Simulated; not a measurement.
# F5KTl2Mo, a composed functional: a self-consistent calculation at fixed positions

Program: an electronic-structure code (development build), plane waves with its own PAW datasets. The cell is a crystal's, with a point defect. It was generated, and needn't be a real material.

## Input

Lengths are in Å, energies in eV and positions fractional. Keys for the starting density, mixing and convergence are left out.

```yaml
crystal:
  lattice:
    - [-0.009214, 4.447328, 4.536867]
    - [4.514514, 0.005066, 4.522587]
    - [4.575537, 4.494071, -0.055957]
  atoms:
    - { symbol: F, position: [0.744045, 0.204574, 0.266196] }
    - { symbol: F, position: [0.242267, 0.761629, 0.210398] }
    - { symbol: F, position: [0.218211, 0.784582, 0.756965] }
    - { symbol: F, position: [0.787346, 0.194502, 0.800334] }
    - { symbol: F, position: [0.81592, 0.799546, 0.165717] }
    - { symbol: K, position: [0.481604, 0.523526, 0.48367] }
    - { symbol: Tl, position: [0.250277, 0.230601, 0.246473] }
    - { symbol: Tl, position: [0.716982, 0.753948, 0.754059] }
    - { symbol: Mo, position: [0.015616, 0.015575, 0.000831] }
kpoints:
  mp_grid: { grid: [4, 4, 4], shift: [0.0, 0.0, 0.0] }
magnetization:
  spin_polarized: false
scf:
  occupations: { method: tetrahedron }
  lower_state_search: "off"
hamiltonian:
  pseudopotentials: { kind: paw }
  xc: { exchange: { pbe: 0.69, b88: 0.31 }, correlation: lyp }
total_charge: -2
basis:
  ecutwfc: 420
```

## Result

- Free energy: -33420.1212 eV per cell, -3713.3468 eV per atom (its zero depends on the PAW datasets)
- Valence electrons: 86
- k-points at the start of the run: 36
- Spin: not polarised

Electrons near each atom are the smooth valence density's integral over a sphere (radii in Å: F 0.96, K 1.40, Tl 1.40, Mo 1.40). The spheres may overlap, only waves up to 11 Å⁻¹ are summed, and the values aren't ionic charges.

| Atom | Electrons |
|---|---|
| F 1 | 6.72 |
| F 2 | 6.78 |
| F 3 | 6.71 |
| F 4 | 6.76 |
| F 5 | 6.77 |
| K 6 | 7.97 |
| Tl 7 | 11.27 |
| Tl 8 | 11.26 |
| Mo 9 | 13.10 |

Long-wave Fourier components of the smooth valence density, as its integral over the cell times exp(-iG·r), in electrons:

| h k l | d, Å | Re | Im |
|---|---|---|---|
| 0 0 1 | 5.287 | 11.2 | -6.33 |
| 1 0 0 | 5.215 | 7.45 | 3.60 |
| 1 1 1 | 5.202 | 9.84 | 3.65 |
| 0 1 0 | 5.194 | 13.5 | 6.51 |
| 1 1 0 | 4.557 | 18.1 | 1.45 |
| 0 1 1 | 4.549 | 4.44 | 0.89 |
| 1 0 1 | 4.468 | 5.51 | 1.22 |
| 1 0 -1 | 3.244 | 25.1 | 2.57 |
| 1 1 2 | 3.206 | 11.8 | 3.36 |
| 0 1 -1 | 3.205 | 25.3 | 2.24 |
| 1 2 1 | 3.195 | 23.2 | 3.26 |
| 2 1 1 | 3.176 | 22.9 | 8.48 |
| 1 -1 0 | 3.170 | 12.2 | 3.06 |
| 1 1 -1 | 2.764 | -1.99 | -2.63 |

This state isn't known to be the ground state.
